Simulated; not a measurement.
# SnB2O6Mg, r2SCAN: a self-consistent calculation at fixed positions

Program: an electronic-structure code (development build), plane waves with its own PAW datasets. The cell is strained, with displaced atoms. It was generated, and needn't be a real material.

## Input

Lengths are in Å, energies in eV and positions fractional. Keys for the starting density, mixing and convergence are left out.

```yaml
crystal:
  lattice:
    - [2.332421, 4.100094, -0.027244]
    - [-2.365892, 4.119418, 0.001743]
    - [-2.385382, 1.364011, 5.047209]
  atoms:
    - { symbol: Sn, position: [0.502544, 0.997101, 0.499445] }
    - { symbol: B, position: [0.267049, 0.459975, 0.810578] }
    - { symbol: B, position: [0.731738, 0.534705, 0.19185] }
    - { symbol: O, position: [0.511885, 0.246537, 0.736926] }
    - { symbol: O, position: [0.233578, 0.781849, 0.740076] }
    - { symbol: O, position: [0.9724, 0.504935, 0.730406] }
    - { symbol: O, position: [0.477245, 0.749504, 0.268786] }
    - { symbol: O, position: [0.763779, 0.211097, 0.261066] }
    - { symbol: O, position: [0.025303, 0.497492, 0.269344] }
    - { symbol: Mg, position: [0.000503, 0.000332, 0.005877] }
kpoints:
  mp_grid: { grid: [5, 5, 4], shift: [0.5, 0.0, 0.0] }
magnetization:
  spin_polarized: false
scf:
  occupations: { method: fermi_dirac }
  lower_state_search: "off"
hamiltonian:
  pseudopotentials: { kind: paw }
  xc: r2scan
basis:
  ecutwfc: 500
```

## Result

- Free energy: -11695.6091 eV per cell, -1169.5609 eV per atom (its zero depends on the PAW datasets)
- Energy extrapolated to zero smearing: -11695.6091 eV per cell
- Valence electrons: 66
- k-points at the start of the run: 51
- Spin: not polarised

Electrons near each atom are the smooth valence density's integral over a sphere (radii in Å: Sn 1.40, B 1.15, O 0.95, Mg 1.40). The spheres may overlap, only waves up to 11 Å⁻¹ are summed, and the values aren't ionic charges.

| Atom | Electrons |
|---|---|
| Sn 1 | 12.29 |
| B 2 | 6.00 |
| B 3 | 5.71 |
| O 4 | 5.98 |
| O 5 | 5.96 |
| O 6 | 5.97 |
| O 7 | 5.95 |
| O 8 | 5.96 |
| O 9 | 5.95 |
| Mg 10 | 9.28 |

Long-wave Fourier components of the smooth valence density, as the integral over the cell of the density times exp(-iG·r), in electrons:

| h k l | d, Å | Re | Im |
|---|---|---|---|
| 0 0 1 | 5.037 | -4.22 | -0.31 |
| 1 1 0 | 3.972 | -1.07 | 0.30 |
| 0 1 1 | 3.958 | -1.09 | -0.78 |
| 1 0 0 | 3.911 | -1.15 | -0.15 |
| 1 1 1 | 3.601 | 7.12 | -0.56 |
| 1 0 -1 | 3.600 | 6.39 | 0.04 |
| 0 1 0 | 3.588 | 6.17 | 0.23 |
| 1 1 -1 | 2.790 | 22.9 | 0.76 |
| 0 1 2 | 2.787 | 22.0 | -0.35 |
| 1 0 1 | 2.748 | 21.9 | -0.36 |
| 0 0 2 | 2.518 | -11.6 | -0.09 |
| 1 0 -2 | 2.441 | -1.17 | 1.08 |
| 1 1 2 | 2.427 | -0.86 | -0.75 |
| 0 1 -1 | 2.422 | -0.17 | 0.07 |

This state isn't known to be the ground state.
